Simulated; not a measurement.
# Te6Ga6, r2SCAN: a self-consistent calculation at fixed positions

Program: an electronic-structure code (development build), plane waves with its own PAW datasets. The cell matches entry 2107252 of the Crystallography Open Database, at 1.032 times its volume per atom.

## Input

Lengths are in Å, energies in eV and positions fractional. Keys for the starting density, mixing and convergence are left out.

```yaml
crystal:
  lattice:
    - [0.0, 4.119663, 0.0]
    - [8.793061, -2.059832, 0.0]
    - [-2.635241, 0.0, -10.233256]
  atoms:
    - { symbol: Te, position: [0.45971, 0.91942, 0.17264] }
    - { symbol: Te, position: [0.54029, 0.08058, 0.82736] }
    - { symbol: Te, position: [0.15659, 0.31318, 0.55126] }
    - { symbol: Te, position: [0.84341, 0.68682, 0.44874] }
    - { symbol: Ga, position: [0.75885, 0.5177, 0.1994] }
    - { symbol: Ga, position: [0.24115, 0.4823, 0.8006] }
    - { symbol: Ga, position: [0.43676, 0.87352, 0.4173] }
    - { symbol: Ga, position: [0.56324, 0.12648, 0.5827] }
    - { symbol: Te, position: [0.15828, 0.31656, 0.17774] }
    - { symbol: Te, position: [0.84172, 0.68344, 0.82226] }
    - { symbol: Ga, position: [0.86261, 0.72522, 0.0809] }
    - { symbol: Ga, position: [0.13739, 0.27478, 0.9191] }
kpoints:
  mp_grid: { grid: [5, 2, 2], shift: [0.0, 0.5, 0.5] }
magnetization:
  spin_polarized: false
scf:
  occupations: { method: fermi_dirac }
  lower_state_search: "off"
hamiltonian:
  pseudopotentials: { kind: paw }
  xc: r2scan
basis:
  ecutwfc: 500
```

## Result

- Free energy: -64715.8110 eV per cell, -5392.9843 eV per atom (its zero depends on the PAW datasets)
- Energy extrapolated to zero smearing: -64715.8109 eV per cell
- Valence electrons: 174
- k-points at the start of the run: 10
- Spin: not polarised

Electrons near each atom are the smooth valence density's integral over a sphere (radii in Å: Te 1.40, Ga 1.40). The spheres may overlap, only waves up to 11 Å⁻¹ are summed, and the values aren't ionic charges.

| Atom | Electrons |
|---|---|
| Te 1 | 14.13 |
| Te 2 | 14.13 |
| Te 3 | 14.16 |
| Te 4 | 14.16 |
| Ga 5 | 12.01 |
| Ga 6 | 12.01 |
| Ga 7 | 11.98 |
| Ga 8 | 11.98 |
| Te 9 | 14.14 |
| Te 10 | 14.14 |
| Ga 11 | 12.02 |
| Ga 12 | 12.02 |

Long-wave Fourier components of the smooth valence density, as its integral over the cell times exp(-iG·r), in electrons:

| h k l | d, Å | Re | Im |
|---|---|---|---|
| 0 0 1 | 10.233 | 6.63 | 0.00 |
| 0 1 0 | 8.515 | -8.56 | 0.00 |
| 0 1 -1 | 7.534 | -27.9 | 0.00 |
| 0 1 1 | 5.866 | 10.9 | 0.00 |
| 0 0 2 | 5.117 | -4.74 | 0.00 |
| 0 1 -2 | 4.966 | 25.5 | 0.00 |
| 0 2 -1 | 4.333 | -27.4 | 0.00 |
| 0 2 0 | 4.258 | -20.0 | 0.00 |
| 1 0 0 | 4.004 | -1.47 | 0.00 |
| 1 -1 0 | 4.004 | -1.47 | 0.00 |
| 0 1 2 | 3.970 | -4.59 | 0.00 |
| 1 0 -1 | 3.805 | 4.64 | 0.00 |
| 1 -1 1 | 3.805 | 4.64 | 0.00 |
| 0 2 -2 | 3.767 | -48.7 | 0.00 |

This state isn't known to be the ground state.
